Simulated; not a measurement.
# TiBa2TeO6, LDA: a self-consistent calculation at fixed positions

Program: an electronic-structure code (development build), plane waves with its own PAW datasets. The cell is a known structure type with other elements put in, at an estimated volume. It was generated, and needn't be a real material.

## Input

Lengths are in Å, energies in eV and positions fractional. Keys for the starting density, mixing and convergence are left out.

```yaml
crystal:
  lattice:
    - [2.89171726, 1.66953096, 4.72060341]
    - [-2.89171726, 1.66953096, 4.72060341]
    - [0.0, -3.33907084, 4.72060341]
  atoms:
    - { symbol: Ti, position: [0.0, 0.0, 0.0] }
    - { symbol: Ba, position: [0.25004, 0.25004, 0.25004] }
    - { symbol: Ba, position: [0.74996, 0.74996, 0.74996] }
    - { symbol: Te, position: [0.5, 0.5, 0.5] }
    - { symbol: O, position: [0.7347, 0.7347, 0.2654] }
    - { symbol: O, position: [0.2654, 0.7347, 0.7347] }
    - { symbol: O, position: [0.7347, 0.2654, 0.7347] }
    - { symbol: O, position: [0.7346, 0.2653, 0.2653] }
    - { symbol: O, position: [0.2653, 0.2653, 0.7346] }
    - { symbol: O, position: [0.2653, 0.7346, 0.2653] }
kpoints:
  mp_grid: { grid: [4, 4, 4], shift: [0.0, 0.0, 0.0] }
magnetization:
  spin_polarized: false
scf:
  occupations: { method: fermi_dirac }
  lower_state_search: "off"
hamiltonian:
  pseudopotentials: { kind: paw }
  xc: lda
basis:
  ecutwfc: 420
```

## Result

- Free energy: -24175.4438 eV per cell, -2417.5444 eV per atom (its zero depends on the PAW datasets)
- Energy extrapolated to zero smearing: -24175.3100 eV per cell
- Valence electrons: 84
- k-points at the start of the run: 13
- Spin: not polarised

Electrons near each atom are the smooth valence density's integral over a sphere (radii in Å: Ti 1.40, Ba 1.40, Te 1.40, O 0.95). The spheres may overlap, only waves up to 11 Å⁻¹ are summed, and the values aren't ionic charges.

| Atom | Electrons |
|---|---|
| Ti 1 | 10.99 |
| Ba 2 | 7.40 |
| Ba 3 | 7.40 |
| Te 4 | 15.56 |
| O 5 | 5.73 |
| O 6 | 5.73 |
| O 7 | 5.73 |
| O 8 | 5.73 |
| O 9 | 5.73 |
| O 10 | 5.73 |

Long-wave Fourier components of the smooth valence density, as its integral over the cell times exp(-iG·r), in electrons:

| h k l | d, Å | Re | Im |
|---|---|---|---|
| 0 0 1 | 4.722 | -5.95 | 0.00 |
| 1 0 0 | 4.722 | -5.95 | 0.00 |
| 0 1 0 | 4.722 | -5.95 | 0.00 |
| 1 1 1 | 4.721 | -5.91 | 0.00 |
| 1 0 1 | 4.089 | 20.0 | 0.00 |
| 1 1 0 | 4.089 | 20.0 | 0.00 |
| 0 1 1 | 4.089 | 20.0 | 0.00 |
| 0 1 -1 | 2.892 | 13.9 | 0.00 |
| 1 0 -1 | 2.892 | 13.9 | 0.00 |
| 1 -1 0 | 2.892 | 13.9 | 0.00 |
| 1 1 2 | 2.891 | 13.8 | 0.00 |
| 2 1 1 | 2.891 | 13.8 | 0.00 |
| 1 2 1 | 2.891 | 13.8 | 0.00 |
| 1 1 -1 | 2.466 | -0.84 | 0.00 |

This state isn't known to be the ground state.
